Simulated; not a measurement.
# La2Co2O3Se2, PBE: a self-consistent calculation at fixed positions

Program: an electronic-structure code (development build), plane waves with its own PAW datasets. The cell is strained, with displaced atoms. It was generated, and needn't be a real material.

## Input

Lengths are in Å, energies in eV and positions fractional. Keys for the starting density, mixing and convergence are left out.

```yaml
crystal:
  lattice:
    - [0.002806, 4.198017, 0.018929]
    - [4.153029, 0.002806, 0.021515]
    - [2.029218, 2.057566, -9.252506]
  atoms:
    - { symbol: La, position: [0.717077, 0.677116, 0.632064] }
    - { symbol: La, position: [0.319997, 0.313412, 0.366818] }
    - { symbol: Co, position: [0.024957, 0.493072, 0.003757] }
    - { symbol: Co, position: [0.52981, 0.992871, 0.994955] }
    - { symbol: O, position: [0.220477, 0.768799, 0.498432] }
    - { symbol: O, position: [0.760287, 0.241693, 0.504872] }
    - { symbol: O, position: [0.516633, 0.483479, 0.001524] }
    - { symbol: Se, position: [0.126112, 0.108613, 0.804359] }
    - { symbol: Se, position: [0.910474, 0.912331, 0.191325] }
kpoints:
  mp_grid: { grid: [5, 5, 2], shift: [0.0, 0.5, 0.0] }
magnetization:
  spin_polarized: false
scf:
  occupations: { method: fermi_dirac }
  lower_state_search: "off"
hamiltonian:
  pseudopotentials: { kind: paw }
  xc: pbe
basis:
  ecutwfc: 420
```

## Result

- Free energy: -35400.8084 eV per cell, -3933.4232 eV per atom (its zero depends on the PAW datasets)
- Energy extrapolated to zero smearing: -35400.6486 eV per cell
- Valence electrons: 106
- k-points at the start of the run: 26
- Spin: not polarised

Electrons near each atom are the smooth valence density's integral over a sphere (radii in Å: La 1.40, Co 1.39, O 0.95, Se 1.40). The spheres may overlap, only waves up to 11 Å⁻¹ are summed, and the values aren't ionic charges.

| Atom | Electrons |
|---|---|
| La 1 | 8.24 |
| La 2 | 8.16 |
| Co 3 | 16.32 |
| Co 4 | 16.33 |
| O 5 | 5.69 |
| O 6 | 5.67 |
| O 7 | 5.55 |
| Se 8 | 14.99 |
| Se 9 | 15.00 |

Long-wave Fourier components of the smooth valence density, as its integral over the cell times exp(-iG·r), in electrons:

| h k l | d, Å | Re | Im |
|---|---|---|---|
| 0 0 1 | 9.272 | 24.4 | 0.31 |
| 0 0 2 | 4.636 | 24.0 | -0.67 |
| 1 0 0 | 4.102 | 12.3 | -0.78 |
| 1 0 1 | 4.086 | 9.32 | -1.42 |
| 0 1 0 | 4.061 | 11.6 | -2.06 |
| 0 1 1 | 4.043 | 10.5 | -0.93 |
| 1 0 -1 | 3.488 | -3.97 | 1.38 |
| 0 1 -1 | 3.464 | -2.41 | -0.51 |
| 1 0 2 | 3.458 | 2.05 | -1.07 |
| 0 1 2 | 3.431 | -0.80 | 1.63 |
| 0 0 3 | 3.091 | 7.86 | -0.26 |
| 1 1 1 | 2.954 | -0.41 | -1.34 |
| 1 -1 0 | 2.950 | 0.31 | 1.43 |
| 1 1 0 | 2.826 | -10.8 | 2.79 |

This state isn't known to be the ground state.
